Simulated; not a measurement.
# RbH, PBE: a self-consistent calculation at fixed positions

Program: an electronic-structure code (development build), plane waves with its own PAW datasets. The cell matches entry 4106785 of the Crystallography Open Database, at 1.036 times its volume per atom.

## Input

Lengths are in Å, energies in eV and positions fractional. Keys for the starting density, mixing and convergence are left out.

```yaml
crystal:
  lattice:
    - [0.0, 3.048993, 3.048993]
    - [3.048993, 0.0, 3.048993]
    - [3.048993, 3.048993, 0.0]
  atoms:
    - { symbol: Rb, position: [0.0, 0.0, 0.0] }
    - { symbol: H, position: [0.5, 0.5, 0.5] }
kpoints:
  mp_grid: { grid: [5, 5, 5], shift: [0.0, 0.0, 0.0] }
magnetization:
  spin_polarized: false
scf:
  occupations: { method: gaussian, width: 0.1012 }
  lower_state_search: "off"
hamiltonian:
  pseudopotentials: { kind: paw }
  xc: pbe
basis:
  ecutwfc: 420
```

## Result

- Free energy: -3283.5410 eV per cell, -1641.7705 eV per atom (its zero depends on the PAW datasets)
- Energy extrapolated to zero smearing: -3283.5410 eV per cell
- Valence electrons: 10
- k-points at the start of the run: 10
- Spin: not polarised

Electrons near each atom are the smooth valence density's integral over a sphere (radii in Å: Rb 1.40, H 0.66). The spheres may overlap, only waves up to 11 Å⁻¹ are summed, and the values aren't ionic charges.

| Atom | Electrons |
|---|---|
| Rb 1 | 7.45 |
| H 2 | 0.59 |

Long-wave Fourier components of the smooth valence density, as its integral over the cell times exp(-iG·r), in electrons:

| h k l | d, Å | Re | Im |
|---|---|---|---|
| 0 1 0 | 3.521 | 4.03 | 0.00 |
| 1 0 0 | 3.521 | 4.03 | 0.00 |
| 1 1 1 | 3.521 | 4.03 | 0.00 |
| 0 0 1 | 3.521 | 4.03 | 0.00 |
| 0 1 1 | 3.049 | 5.15 | 0.00 |
| 1 0 1 | 3.049 | 5.15 | 0.00 |
| 1 1 0 | 3.049 | 5.15 | 0.00 |
| 1 1 2 | 2.156 | 2.77 | 0.00 |
| 1 2 1 | 2.156 | 2.77 | 0.00 |
| 1 -1 0 | 2.156 | 2.77 | 0.00 |
| 2 1 1 | 2.156 | 2.77 | 0.00 |
| 0 1 -1 | 2.156 | 2.77 | 0.00 |
| 1 0 -1 | 2.156 | 2.77 | 0.00 |
| 0 1 2 | 1.839 | 1.03 | 0.00 |

This state isn't known to be the ground state.
